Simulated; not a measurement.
# Th, BLYP with spin-orbit coupling: a self-consistent calculation at fixed positions

Program: an electronic-structure code (development build), plane waves with its own PAW datasets. The cell matches entry 9008553 of the Crystallography Open Database, at 0.981 times its volume per atom.

## Input

Lengths are in Å, energies in eV and positions fractional. Keys for the starting density, mixing and convergence are left out.

```yaml
crystal:
  lattice:
    - [-2.0419, 2.0419, 2.0419]
    - [2.0419, -2.0419, 2.0419]
    - [2.0419, 2.0419, -2.0419]
  atoms:
    - { symbol: Th, position: [0.0, 0.0, 0.0] }
kpoints:
  mp_grid: { grid: [6, 6, 6], shift: [0.0, 0.0, 0.0] }
magnetization:
  noncollinear: true
  spin_orbit: true
scf:
  occupations: { method: fermi_dirac, width: 0.094 }
hamiltonian:
  pseudopotentials: { kind: paw_fr }
  xc: blyp
basis:
  ecutwfc: 420
```

## Result

- Free energy: -13339.4761 eV per cell, -13339.4761 eV per atom (its zero depends on the PAW datasets)
- Energy extrapolated to zero smearing: -13339.4426 eV per cell
- Valence electrons: 12
- k-points at the start of the run: 16
- Spin: spinor wavefunctions, with every site's spin moment under 0.01 μB

Electrons near each atom are the smooth valence density's integral over a sphere (radii in Å: Th 1.40). The spheres may overlap, only waves up to 11 Å⁻¹ are summed, and the values aren't ionic charges.

| Atom | Electrons |
|---|---|
| Th 1 | 8.61 |

Long-wave Fourier components of the smooth valence density, as its integral over the cell times exp(-iG·r), in electrons:

| h k l | d, Å | Re | Im |
|---|---|---|---|
| 0 0 1 | 2.888 | 3.46 | 0.00 |
| 0 1 0 | 2.888 | 3.46 | 0.00 |
| 0 1 -1 | 2.888 | 3.46 | 0.00 |
| 1 0 0 | 2.888 | 3.46 | 0.00 |
| 1 0 -1 | 2.888 | 3.46 | 0.00 |
| 1 -1 0 | 2.888 | 3.46 | 0.00 |
| 1 1 -1 | 2.042 | 1.17 | 0.00 |
| 1 -1 1 | 2.042 | 1.17 | 0.00 |
| 1 -1 -1 | 2.042 | 1.17 | 0.00 |
| 0 2 -1 | 1.667 | 0.19 | 0.00 |
| 1 1 0 | 1.667 | 0.19 | 0.00 |
| 1 1 -2 | 1.667 | 0.19 | 0.00 |
| 2 0 -1 | 1.667 | 0.19 | 0.00 |
| 0 1 1 | 1.667 | 0.19 | 0.00 |

This state isn't known to be the ground state.
